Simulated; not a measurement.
# Rh2, r2SCAN: a self-consistent calculation at fixed positions

Program: an electronic-structure code (development build), plane waves with its own PAW datasets. The cell is a crystal's, with a point defect. It was generated, and needn't be a real material.

## Input

Lengths are in Å, energies in eV and positions fractional. Keys for the starting density, mixing and convergence are left out.

```yaml
crystal:
  lattice:
    - [0.048405, 2.721557, 2.689642]
    - [2.773278, -0.007294, 2.745341]
    - [2.784963, 2.788942, -0.018979]
  atoms:
    - { symbol: Rh, position: [0.325371, 0.208017, 0.201886] }
    - { symbol: Rh, position: [0.746382, 0.76342, 0.801532] }
kpoints:
  mp_grid: { grid: [6, 6, 6], shift: [0.5, 0.0, 0.5] }
magnetization:
  spin_polarized: false
scf:
  occupations: { method: methfessel_paxton, width: 0.0134 }
  lower_state_search: "off"
hamiltonian:
  pseudopotentials: { kind: paw }
  xc: r2scan
basis:
  ecutwfc: 500
```

## Result

- Free energy: -12827.9167 eV per cell, -6413.9584 eV per atom (its zero depends on the PAW datasets)
- Energy extrapolated to zero smearing: -12827.9167 eV per cell
- Valence electrons: 34
- k-points at the start of the run: 108
- Spin: not polarised

Electrons near each atom are the smooth valence density's integral over a sphere (radii in Å: Rh 1.40). The spheres may overlap, only waves up to 11 Å⁻¹ are summed, and the values aren't ionic charges.

| Atom | Electrons |
|---|---|
| Rh 1 | 16.05 |
| Rh 2 | 16.05 |

Long-wave Fourier components of the smooth valence density, as its integral over the cell times exp(-iG·r), in electrons:

| h k l | d, Å | Re | Im |
|---|---|---|---|
| 0 0 1 | 3.209 | 6.99 | -0.08 |
| 0 1 0 | 3.192 | 3.91 | 0.35 |
| 1 1 1 | 3.179 | -5.29 | 0.78 |
| 1 0 0 | 3.106 | -5.31 | 1.22 |
| 1 0 1 | 2.758 | -19.1 | 4.59 |
| 0 1 1 | 2.754 | -17.5 | -1.38 |
| 1 1 0 | 2.726 | -19.2 | 2.62 |
| 1 1 2 | 1.971 | 11.0 | -1.74 |
| 0 1 -1 | 1.966 | 12.8 | 1.29 |
| 1 2 1 | 1.951 | 11.8 | -0.67 |
| 1 -1 0 | 1.928 | 11.0 | -3.58 |
| 1 0 -1 | 1.924 | 10.4 | -2.27 |
| 2 1 1 | 1.913 | 11.6 | -4.52 |
| 1 0 2 | 1.682 | -3.59 | 0.91 |

This state isn't known to be the ground state.
